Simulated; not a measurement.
# As2MnCaYb, PBE: a self-consistent calculation at fixed positions

Program: an electronic-structure code (development build), plane waves with its own PAW datasets. The cell is a crystal's, with a point defect. It was generated, and needn't be a real material.

## Input

Lengths are in Å, energies in eV and positions fractional. Keys for the starting density, mixing and convergence are left out.

```yaml
crystal:
  lattice:
    - [2.213373, 3.840494, -0.015961]
    - [-2.131119, 3.793004, -0.023389]
    - [0.012241, -0.037438, 7.179655]
  atoms:
    - { symbol: As, position: [0.355993, 0.331579, 0.225629] }
    - { symbol: As, position: [0.626942, 0.71119, 0.724581] }
    - { symbol: Mn, position: [0.312378, 0.289962, 0.599447] }
    - { symbol: Ca, position: [0.749018, 0.621008, 0.389463] }
    - { symbol: Yb, position: [0.943748, 0.019646, 0.034034] }
kpoints:
  mp_grid: { grid: [5, 5, 3], shift: [0.0, 0.5, 0.5] }
magnetization:
  spin_polarized: true
scf:
  occupations: { method: fermi_dirac }
hamiltonian:
  pseudopotentials: { kind: paw }
  xc: pbe
basis:
  ecutwfc: 420
```

## Result

- Free energy: -29224.7794 eV per cell, -5844.9559 eV per atom (its zero depends on the PAW datasets)
- Energy extrapolated to zero smearing: -29224.7024 eV per cell
- Valence electrons: 79
- k-points at the start of the run: 38
- Spin: collinear
- Total spin moment of the cell: about 4.6 μB

Electrons near each atom are the smooth valence density's integral over a sphere (radii in Å: As 1.40, Mn 1.40, Ca 1.40, Yb 1.40). The spheres may overlap, only waves up to 11 Å⁻¹ are summed, and the values aren't ionic charges. The spin moments are the program's own, from other spheres that don't overlap.

| Atom | Electrons | Spin moment, μB |
|---|---|---|
| As 1 | 14.37 | 0.02 |
| As 2 | 14.25 | 0.02 |
| Mn 3 | 14.15 | 3.71 |
| Ca 4 | 8.86 | 0.04 |
| Yb 5 | 22.03 | 0.06 |

Long-wave Fourier components of the smooth valence density, as its integral over the cell times exp(-iG·r), in electrons:

| h k l | d, Å | Re | Im |
|---|---|---|---|
| 0 0 1 | 7.179 | 3.45 | -2.22 |
| 1 1 0 | 3.816 | -6.53 | 7.20 |
| 1 0 0 | 3.811 | -2.47 | 1.52 |
| 0 1 0 | 3.740 | 2.12 | -7.75 |
| 0 0 2 | 3.590 | -0.27 | -19.0 |
| 1 1 -1 | 3.384 | 14.2 | 12.7 |
| 1 0 -1 | 3.369 | 24.6 | 13.7 |
| 1 0 1 | 3.363 | 14.7 | 0.13 |
| 1 1 1 | 3.355 | 40.5 | -2.57 |
| 0 1 -1 | 3.328 | 33.3 | -0.16 |
| 0 1 1 | 3.306 | 10.8 | 0.42 |
| 1 1 -2 | 2.628 | 7.75 | 3.27 |
| 1 0 -2 | 2.616 | 34.1 | 2.31 |
| 1 0 2 | 2.610 | 12.0 | 4.74 |

This state isn't known to be the ground state.
